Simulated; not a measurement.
# Ce2Si4Cr3PdC2, RPBE: a self-consistent calculation at fixed positions

Program: an electronic-structure code (development build), plane waves with its own PAW datasets. The cell is a crystal's, with a point defect. It was generated, and needn't be a real material.

## Input

Lengths are in Å, energies in eV and positions fractional. Keys for the starting density, mixing and convergence are left out.

```yaml
crystal:
  lattice:
    - [8.024083, -0.017674, -0.036877]
    - [-0.008837, 4.018263, -0.017915]
    - [-0.024286, -0.023596, 5.344551]
  atoms:
    - { symbol: Ce, position: [0.018163, 0.016115, 0.035099] }
    - { symbol: Ce, position: [0.517635, 0.001409, 0.019476] }
    - { symbol: Si, position: [0.238144, 0.498156, 0.210952] }
    - { symbol: Si, position: [0.738757, 0.490345, 0.198267] }
    - { symbol: Si, position: [0.236999, 0.505917, 0.77421] }
    - { symbol: Si, position: [0.764583, 0.457396, 0.772094] }
    - { symbol: Cr, position: [0.018947, 0.528479, 0.499878] }
    - { symbol: Cr, position: [0.511912, 0.509903, 0.519131] }
    - { symbol: Pd, position: [0.251352, 0.035601, 0.496953] }
    - { symbol: Cr, position: [0.764911, 0.020066, 0.484261] }
    - { symbol: C, position: [0.014471, 0.9979, 0.489887] }
    - { symbol: C, position: [0.477994, 0.016186, 0.503133] }
kpoints:
  mp_grid: { grid: [3, 5, 4], shift: [0.5, 0.0, 0.0] }
magnetization:
  spin_polarized: false
scf:
  occupations: { method: gaussian, width: 0.1017 }
  lower_state_search: "off"
hamiltonian:
  pseudopotentials: { kind: paw }
  xc: rpbe
basis:
  ecutwfc: 420
```

## Result

- Free energy: -33359.6240 eV per cell, -2779.9687 eV per atom (its zero depends on the PAW datasets)
- Energy extrapolated to zero smearing: -33359.5948 eV per cell
- Valence electrons: 108
- k-points at the start of the run: 31
- Spin: not polarised

Electrons near each atom are the smooth valence density's integral over a sphere (radii in Å: Ce 1.40, Si 1.40, Cr 1.40, Pd 1.40, C 1.06). The spheres may overlap, only waves up to 11 Å⁻¹ are summed, and the values aren't ionic charges.

| Atom | Electrons |
|---|---|
| Ce 1 | 9.52 |
| Ce 2 | 9.44 |
| Si 3 | 3.79 |
| Si 4 | 3.71 |
| Si 5 | 3.78 |
| Si 6 | 3.71 |
| Cr 7 | 14.17 |
| Cr 8 | 13.84 |
| Pd 9 | 18.30 |
| Cr 10 | 13.77 |
| C 11 | 4.06 |
| C 12 | 3.99 |

Long-wave Fourier components of the smooth valence density, as its integral over the cell times exp(-iG·r), in electrons:

| h k l | d, Å | Re | Im |
|---|---|---|---|
| 1 0 0 | 8.024 | 1.65 | -5.15 |
| 0 0 1 | 5.344 | -39.2 | -3.03 |
| 1 0 -1 | 4.467 | -1.69 | 6.56 |
| 1 0 1 | 4.429 | -0.49 | 2.30 |
| 0 1 0 | 4.018 | 14.2 | -3.47 |
| 2 0 0 | 4.012 | 8.17 | -5.38 |
| 1 -1 0 | 3.599 | 1.66 | -3.41 |
| 1 1 0 | 3.586 | -0.15 | -1.69 |
| 0 1 -1 | 3.225 | 1.90 | 5.50 |
| 2 0 -1 | 3.223 | 6.87 | -1.32 |
| 0 1 1 | 3.198 | 1.52 | -3.12 |
| 2 0 1 | 3.194 | 5.78 | -0.37 |
| 1 1 -1 | 2.995 | -0.41 | -0.03 |
| 1 -1 1 | 2.991 | -1.53 | 3.83 |

This state isn't known to be the ground state.
